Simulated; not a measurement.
# NdSnAsGa, PBE: a self-consistent calculation at fixed positions

Program: an electronic-structure code (development build), plane waves with its own PAW datasets. The cell is a known structure type with other elements put in, at an estimated volume. It was generated, and needn't be a real material.

## Input

Lengths are in Å, energies in eV and positions fractional. Keys for the starting density, mixing and convergence are left out.

```yaml
crystal:
  lattice:
    - [4.684547, 0.0, 0.0]
    - [-2.342273, 4.056941, 0.0]
    - [0.0, 0.0, 5.424707]
  atoms:
    - { symbol: Nd, position: [0.0, 0.0, 0.0] }
    - { symbol: Sn, position: [0.3333, 0.6667, 0.4521] }
    - { symbol: As, position: [0.6667, 0.3333, 0.9366] }
    - { symbol: Ga, position: [0.6667, 0.3333, 0.6006] }
kpoints:
  mp_grid: { grid: [5, 5, 4], shift: [0.0, 0.0, 0.5] }
magnetization:
  spin_polarized: false
scf:
  occupations: { method: gaussian, width: 0.0192 }
  lower_state_search: "off"
hamiltonian:
  pseudopotentials: { kind: paw }
  xc: pbe
basis:
  ecutwfc: 420
```

## Result

- Free energy: -21990.2634 eV per cell, -5497.5658 eV per atom (its zero depends on the PAW datasets)
- Energy extrapolated to zero smearing: -21990.2619 eV per cell
- Valence electrons: 56
- k-points at the start of the run: 30
- Spin: not polarised

Electrons near each atom are the smooth valence density's integral over a sphere (radii in Å: Nd 1.40, Sn 1.40, As 1.40, Ga 1.40). The spheres may overlap, only waves up to 11 Å⁻¹ are summed, and the values aren't ionic charges.

| Atom | Electrons |
|---|---|
| Nd 1 | 11.62 |
| Sn 2 | 12.19 |
| As 3 | 15.09 |
| Ga 4 | 13.04 |

Long-wave Fourier components of the smooth valence density, as its integral over the cell times exp(-iG·r), in electrons:

| h k l | d, Å | Re | Im |
|---|---|---|---|
| 0 0 1 | 5.425 | 2.61 | 8.37 |
| 0 1 0 | 4.057 | -7.43 | -10.6 |
| 1 0 0 | 4.057 | -7.43 | 10.6 |
| 1 -1 0 | 4.057 | -7.44 | -10.6 |
| 1 0 1 | 3.249 | -0.46 | 5.56 |
| 1 0 -1 | 3.249 | 20.9 | 12.7 |
| 0 1 1 | 3.249 | 20.9 | -12.7 |
| 0 1 -1 | 3.249 | -0.46 | -5.56 |
| 1 -1 1 | 3.249 | 20.9 | -12.7 |
| 1 -1 -1 | 3.249 | -0.45 | -5.55 |
| 0 0 2 | 2.712 | 21.2 | 2.86 |
| 1 1 0 | 2.342 | 26.9 | 0.00 |
| 1 -2 0 | 2.342 | 26.9 | -0.01 |
| 2 -1 0 | 2.342 | 26.9 | -0.01 |

This state isn't known to be the ground state.
